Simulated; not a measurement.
# Re2F8, PBEsol: a self-consistent calculation at fixed positions

Program: an electronic-structure code (development build), plane waves with its own PAW datasets. The cell is a known structure type with other elements put in, at an estimated volume. It was generated, and needn't be a real material.

## Input

Lengths are in Å, energies in eV and positions fractional. Keys for the starting density, mixing and convergence are left out.

```yaml
crystal:
  lattice:
    - [0.0, 4.65193715, 2.86211369]
    - [0.0, -4.65193715, 2.86211369]
    - [4.80526371, 0.0, -2.86211369]
  atoms:
    - { symbol: Re, position: [0.0, 0.0, 0.0] }
    - { symbol: Re, position: [0.75, 0.25, 0.5] }
    - { symbol: F, position: [0.2787, 0.0055, 0.3182] }
    - { symbol: F, position: [0.6873, 0.9605, 0.6818] }
    - { symbol: F, position: [0.7105, 0.9373, 0.1818] }
    - { symbol: F, position: [0.7555, 0.5287, 0.8182] }
    - { symbol: F, position: [0.7701, 0.4919, 0.326] }
    - { symbol: F, position: [0.1659, 0.4441, 0.674] }
    - { symbol: F, position: [0.1941, 0.4159, 0.174] }
    - { symbol: F, position: [0.2419, 0.0201, 0.826] }
kpoints:
  mp_grid: { grid: [4, 4, 4], shift: [0.0, 0.0, 0.5] }
magnetization:
  spin_polarized: false
scf:
  occupations: { method: fermi_dirac }
  lower_state_search: "off"
hamiltonian:
  pseudopotentials: { kind: paw }
  xc: pbesol
basis:
  ecutwfc: 420
```

## Result

- Free energy: -27873.0661 eV per cell, -2787.3066 eV per atom (its zero depends on the PAW datasets)
- Energy extrapolated to zero smearing: -27872.8589 eV per cell
- Valence electrons: 86
- k-points at the start of the run: 15
- Spin: not polarised

Electrons near each atom are the smooth valence density's integral over a sphere (radii in Å: Re 1.40, F 0.96). The spheres may overlap, only waves up to 11 Å⁻¹ are summed, and the values aren't ionic charges.

| Atom | Electrons |
|---|---|
| Re 1 | 14.41 |
| Re 2 | 14.41 |
| F 3 | 6.73 |
| F 4 | 6.73 |
| F 5 | 6.73 |
| F 6 | 6.73 |
| F 7 | 6.74 |
| F 8 | 6.74 |
| F 9 | 6.74 |
| F 10 | 6.74 |

Long-wave Fourier components of the smooth valence density, as its integral over the cell times exp(-iG·r), in electrons:

| h k l | d, Å | Re | Im |
|---|---|---|---|
| 0 1 0 | 4.348 | 11.2 | -12.3 |
| 0 1 -1 | 4.348 | 12.3 | 11.2 |
| 1 0 0 | 4.348 | 12.3 | 11.2 |
| 1 0 -1 | 4.348 | 11.2 | -12.3 |
| 1 -1 1 | 3.342 | 21.0 | 0.00 |
| 1 -1 -1 | 3.342 | 21.0 | 0.00 |
| 0 1 1 | 2.677 | 7.00 | 7.02 |
| 0 1 -2 | 2.677 | 7.02 | -7.00 |
| 1 0 1 | 2.677 | 7.02 | -7.00 |
| 1 0 -2 | 2.677 | 7.00 | 7.02 |
| 1 -2 0 | 2.623 | 6.47 | -6.59 |
| 1 -2 1 | 2.623 | 6.59 | 6.47 |
| 2 -1 0 | 2.623 | 6.59 | -6.47 |
| 2 -1 -1 | 2.623 | 6.47 | 6.59 |

This state isn't known to be the ground state.
